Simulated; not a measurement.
# Rh2O2, a composed functional: a self-consistent calculation at fixed positions

Program: an electronic-structure code (development build), plane waves with its own PAW datasets. The cell is a known structure type with other elements put in, at an estimated volume. It was generated, and needn't be a real material.

## Input

Lengths are in Å, energies in eV and positions fractional. Keys for the starting density, mixing and convergence are left out.

```yaml
crystal:
  lattice:
    - [2.34677366, 1.71414193, 0.0]
    - [2.34677366, -1.71414193, 0.0]
    - [0.85437494, 0.0, -5.06912593]
  atoms:
    - { symbol: Rh, position: [0.5, 0.0, 0.0], spin: 1.0 }
    - { symbol: Rh, position: [0.0, 0.5, 0.5], spin: -1.0 }
    - { symbol: O, position: [0.4179, 0.5821, 0.75], spin: 0.0 }
    - { symbol: O, position: [0.5821, 0.4179, 0.25], spin: 0.0 }
kpoints:
  mp_grid: { grid: [6, 6, 4], shift: [0, 0, 0] }
magnetization:
  spin_polarized: true
scf:
  occupations: { method: fermi_dirac }
hamiltonian:
  pseudopotentials: { kind: paw }
  xc:
    exchange: pbe
    correlation: pbe
    exx: { coeff: 0.351, omega: 0.154 }
basis:
  ecutwfc: 420
```

## Result

- Free energy: -13941.7287 eV per cell, -3485.4322 eV per atom (its zero depends on the PAW datasets)
- Energy extrapolated to zero smearing: -13941.7193 eV per cell
- Valence electrons: 46
- k-points at the start of the run: 76
- Spin: collinear
- Total spin moment of the cell: about -0.1 μB

Electrons near each atom are the smooth valence density's integral over a sphere (radii in Å: Rh 1.40, O 0.95). The spheres may overlap, only waves up to 11 Å⁻¹ are summed, and the values aren't ionic charges. The spin moments are the program's own, from other spheres that don't overlap.

| Atom | Electrons | Spin moment, μB |
|---|---|---|
| Rh 1 | 16.86 | -0.04 |
| Rh 2 | 16.86 | -0.04 |
| O 3 | 5.91 | -0.01 |
| O 4 | 5.91 | -0.01 |

Long-wave Fourier components of the smooth valence density, as its integral over the cell times exp(-iG·r), in electrons:

| h k l | d, Å | Re | Im |
|---|---|---|---|
| 0 1 0 | 2.755 | -7.18 | 0.00 |
| 1 0 0 | 2.755 | -7.18 | 0.00 |
| 0 0 2 | 2.535 | 10.4 | 0.00 |
| 0 1 1 | 2.528 | 14.3 | 0.00 |
| 1 0 1 | 2.528 | -14.3 | 0.00 |
| 0 1 -1 | 2.326 | 20.0 | 0.00 |
| 1 0 -1 | 2.326 | -20.0 | 0.00 |
| 1 1 0 | 2.314 | -9.33 | 0.00 |
| 0 1 2 | 1.965 | 5.09 | 0.00 |
| 1 0 2 | 1.965 | 5.09 | 0.00 |
| 1 1 2 | 1.871 | -17.6 | 0.00 |
| 0 1 -2 | 1.780 | 4.38 | 0.00 |
| 1 0 -2 | 1.780 | 4.38 | 0.00 |
| 1 -1 0 | 1.714 | -7.75 | 0.00 |

This state isn't known to be the ground state.
